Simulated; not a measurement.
# CsTlS2, PBE with spin-orbit coupling: a self-consistent calculation at fixed positions

Program: an electronic-structure code (development build), plane waves with its own PAW datasets. The cell is a known structure type with other elements put in, at an estimated volume. It was generated, and needn't be a real material.

## Input

Lengths are in Å, energies in eV and positions fractional. Keys for the starting density, mixing and convergence are left out.

```yaml
crystal:
  lattice:
    - [1.957185, 3.38994, 0.0]
    - [-1.957185, 3.38994, 0.0]
    - [0.0, 0.0, 7.313266]
  atoms:
    - { symbol: Cs, position: [0.0, 0.0, 0.0] }
    - { symbol: Tl, position: [0.0, 0.0, 0.5] }
    - { symbol: S, position: [0.3333, 0.3334, 0.245] }
    - { symbol: S, position: [0.6667, 0.6666, 0.755] }
kpoints:
  mp_grid: { grid: [5, 5, 3], shift: [0.0, 0.0, 0.0] }
magnetization:
  noncollinear: true
  spin_orbit: true
scf:
  occupations: { method: fermi_dirac }
hamiltonian:
  pseudopotentials: { kind: paw_fr }
  xc: pbe
basis:
  ecutwfc: 420
```

## Result

- Free energy: -18958.5720 eV per cell, -4739.6430 eV per atom (its zero depends on the PAW datasets)
- Energy extrapolated to zero smearing: -18958.5594 eV per cell
- Valence electrons: 34
- k-points at the start of the run: 24
- Spin: spinor wavefunctions, with every site's spin moment under 0.01 μB

Electrons near each atom are the smooth valence density's integral over a sphere (radii in Å: Cs 1.40, Tl 1.40, S 1.32). The spheres may overlap, only waves up to 11 Å⁻¹ are summed, and the values aren't ionic charges.

| Atom | Electrons |
|---|---|
| Cs 1 | 6.87 |
| Tl 2 | 11.12 |
| S 3 | 5.25 |
| S 4 | 5.25 |

Long-wave Fourier components of the smooth valence density, as its integral over the cell times exp(-iG·r), in electrons:

| h k l | d, Å | Re | Im |
|---|---|---|---|
| 0 0 1 | 7.313 | -3.82 | 0.00 |
| 0 0 2 | 3.657 | 5.34 | 0.00 |
| 0 1 0 | 3.390 | 8.32 | 0.00 |
| 1 1 0 | 3.390 | 8.32 | 0.00 |
| 1 0 0 | 3.390 | 8.32 | 0.00 |
| 0 1 1 | 3.076 | -8.76 | 0.00 |
| 0 1 -1 | 3.076 | 0.78 | 0.00 |
| 1 1 1 | 3.076 | 0.78 | 0.00 |
| 1 1 -1 | 3.076 | -8.76 | 0.00 |
| 1 0 1 | 3.076 | -8.76 | 0.00 |
| 1 0 -1 | 3.076 | 0.78 | 0.00 |
| 0 1 2 | 2.486 | 8.82 | 0.00 |
| 0 1 -2 | 2.486 | 9.33 | 0.00 |
| 1 1 2 | 2.486 | 9.33 | 0.00 |

This state isn't known to be the ground state.
